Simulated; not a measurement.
# Cd2Te2N4H8, r2SCAN: a self-consistent calculation at fixed positions

Program: an electronic-structure code (development build), plane waves with its own PAW datasets. The cell is a known structure type with other elements put in, at an estimated volume. It was generated, and needn't be a real material.

## Input

Lengths are in Å, energies in eV and positions fractional. Keys for the starting density, mixing and convergence are left out.

```yaml
crystal:
  lattice:
    - [4.366647, 0.0, 0.0]
    - [0.0, 7.141953, 0.0]
    - [-1.172165, 0.0, 7.461442]
  atoms:
    - { symbol: Cd, position: [0.7668, 0.9555, 0.5505] }
    - { symbol: Cd, position: [0.2332, 0.4555, 0.4495] }
    - { symbol: Te, position: [0.78305, 0.3284, 0.62736] }
    - { symbol: Te, position: [0.21695, 0.8284, 0.37264] }
    - { symbol: "N", position: [0.831, 0.836, 0.8168] }
    - { symbol: "N", position: [0.169, 0.336, 0.1832] }
    - { symbol: H, position: [0.812, 0.689093, 0.805491] }
    - { symbol: H, position: [0.188, 0.189093, 0.194509] }
    - { symbol: H, position: [0.057964, 0.866337, 0.880531] }
    - { symbol: H, position: [0.942036, 0.366337, 0.119469] }
    - { symbol: "N", position: [0.606, 0.904, 0.9323] }
    - { symbol: "N", position: [0.394, 0.404, 0.0677] }
    - { symbol: H, position: [0.602, 0.0404, 0.9186] }
    - { symbol: H, position: [0.398, 0.5404, 0.0814] }
    - { symbol: H, position: [0.7532, 0.8815, 0.0581] }
    - { symbol: H, position: [0.2468, 0.3815, 0.9419] }
kpoints:
  mp_grid: { grid: [4, 3, 3], shift: [0.0, 0.0, 0.0] }
magnetization:
  spin_polarized: false
scf:
  occupations: { method: fermi_dirac }
  lower_state_search: "off"
hamiltonian:
  pseudopotentials: { kind: paw }
  xc: r2scan
basis:
  ecutwfc: 500
```

## Result

- Free energy: -32195.2015 eV per cell, -2012.2001 eV per atom (its zero depends on the PAW datasets)
- Energy extrapolated to zero smearing: -32195.2015 eV per cell
- Valence electrons: 100
- k-points at the start of the run: 14
- Spin: not polarised

Electrons near each atom are the smooth valence density's integral over a sphere (radii in Å: Cd 1.40, Te 1.40, N 1.02, H 0.66). The spheres may overlap, only waves up to 11 Å⁻¹ are summed, and the values aren't ionic charges.

| Atom | Electrons |
|---|---|
| Cd 1 | 18.90 |
| Cd 2 | 18.90 |
| Te 3 | 14.25 |
| Te 4 | 14.25 |
| N 5 | 5.41 |
| N 6 | 5.41 |
| H 7 | 0.89 |
| H 8 | 0.89 |
| H 9 | 0.90 |
| H 10 | 0.90 |
| N 11 | 5.39 |
| N 12 | 5.39 |
| H 13 | 1.04 |
| H 14 | 1.04 |
| H 15 | 0.88 |
| H 16 | 0.88 |

Long-wave Fourier components of the smooth valence density, as its integral over the cell times exp(-iG·r), in electrons:

| h k l | d, Å | Re | Im |
|---|---|---|---|
| 0 0 1 | 7.461 | -38.1 | 0.00 |
| 0 1 1 | 5.159 | 3.20 | 8.94 |
| 0 1 -1 | 5.159 | -3.20 | -8.94 |
| 1 0 0 | 4.314 | 6.59 | 0.00 |
| 1 0 -1 | 4.014 | 24.7 | 0.00 |
| 0 0 2 | 3.731 | 24.6 | 0.00 |
| 1 1 0 | 3.692 | 1.01 | 27.0 |
| 1 -1 0 | 3.692 | -1.01 | 27.0 |
| 0 2 0 | 3.571 | 12.5 | 48.9 |
| 1 0 1 | 3.506 | -42.6 | 0.00 |
| 1 1 -1 | 3.499 | -10.3 | -13.0 |
| 1 -1 -1 | 3.499 | 10.3 | -13.0 |
| 0 1 2 | 3.307 | -21.8 | 1.50 |
| 0 1 -2 | 3.307 | 21.8 | -1.50 |

This state isn't known to be the ground state.
